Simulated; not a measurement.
# Ni4Ta4Si8, LDA: a self-consistent calculation at fixed positions

Program: an electronic-structure code (development build), plane waves with its own PAW datasets. The cell is a known structure type with other elements put in, then strained and with its atoms displaced. It was generated, and needn't be a real material.

## Input

Lengths are in Å, energies in eV and positions fractional. Keys for the starting density, mixing and convergence are left out.

```yaml
crystal:
  lattice:
    - [6.830897, -0.087588, -0.154628]
    - [-0.045005, 3.511601, -0.102899]
    - [-0.209148, -0.270872, 9.543068]
  atoms:
    - { symbol: Ni, position: [0.005905, 0.214663, 0.630461] }
    - { symbol: Ni, position: [0.501485, 0.731807, 0.120021] }
    - { symbol: Ni, position: [0.49693, 0.263748, 0.900225] }
    - { symbol: Ni, position: [0.010182, 0.773465, 0.366845] }
    - { symbol: Ta, position: [0.135114, 0.208183, 0.140615] }
    - { symbol: Ta, position: [0.362002, 0.73102, 0.637792] }
    - { symbol: Ta, position: [0.617872, 0.253068, 0.368624] }
    - { symbol: Ta, position: [0.859736, 0.775251, 0.875403] }
    - { symbol: Si, position: [0.154784, 0.283624, 0.849591] }
    - { symbol: Si, position: [0.31198, 0.763789, 0.362189] }
    - { symbol: Si, position: [0.688855, 0.295039, 0.657407] }
    - { symbol: Si, position: [0.827717, 0.711639, 0.143238] }
    - { symbol: Si, position: [0.23323, 0.228797, 0.394571] }
    - { symbol: Si, position: [0.210881, 0.731265, 0.910626] }
    - { symbol: Si, position: [0.739681, 0.26874, 0.097368] }
    - { symbol: Si, position: [0.7619, 0.766288, 0.592565] }
kpoints:
  mp_grid: { grid: [3, 5, 2], shift: [0.5, 0.5, 0.5] }
magnetization:
  spin_polarized: false
scf:
  occupations: { method: gaussian, width: 0.0633 }
  lower_state_search: "off"
hamiltonian:
  pseudopotentials: { kind: paw }
  xc: lda
basis:
  ecutwfc: 420
```

## Result

- Free energy: -66675.5453 eV per cell, -4167.2216 eV per atom (its zero depends on the PAW datasets)
- Energy extrapolated to zero smearing: -66675.5374 eV per cell
- Valence electrons: 156
- k-points at the start of the run: 15
- Spin: not polarised

Electrons near each atom are the smooth valence density's integral over a sphere (radii in Å: Ni 1.38, Ta 1.40, Si 1.40). The spheres may overlap, only waves up to 11 Å⁻¹ are summed, and the values aren't ionic charges.

| Atom | Electrons |
|---|---|
| Ni 1 | 17.94 |
| Ni 2 | 17.84 |
| Ni 3 | 17.66 |
| Ni 4 | 18.08 |
| Ta 5 | 11.20 |
| Ta 6 | 11.02 |
| Ta 7 | 11.08 |
| Ta 8 | 11.30 |
| Si 9 | 4.75 |
| Si 10 | 4.97 |
| Si 11 | 4.52 |
| Si 12 | 4.75 |
| Si 13 | 4.87 |
| Si 14 | 4.68 |
| Si 15 | 4.69 |
| Si 16 | 4.46 |

Long-wave Fourier components of the smooth valence density, as its integral over the cell times exp(-iG·r), in electrons:

| h k l | d, Å | Re | Im |
|---|---|---|---|
| 0 0 1 | 9.524 | 3.67 | -2.43 |
| 1 0 0 | 6.824 | 1.00 | -2.37 |
| 1 0 -1 | 5.671 | -24.7 | 0.51 |
| 1 0 1 | 5.431 | -27.0 | 4.31 |
| 0 0 2 | 4.762 | -0.15 | -0.34 |
| 1 0 -2 | 3.991 | 2.12 | 1.33 |
| 1 0 2 | 3.824 | -17.9 | 2.19 |
| 0 1 0 | 3.506 | 3.48 | 0.36 |
| 2 0 0 | 3.412 | 45.2 | -4.01 |
| 0 1 -1 | 3.355 | -22.4 | 0.25 |
| 2 0 -1 | 3.260 | 20.7 | 4.85 |
| 0 1 1 | 3.230 | 14.6 | -0.92 |
| 0 0 3 | 3.175 | 9.61 | 3.67 |
| 2 0 1 | 3.167 | -16.2 | -0.58 |

This state isn't known to be the ground state.
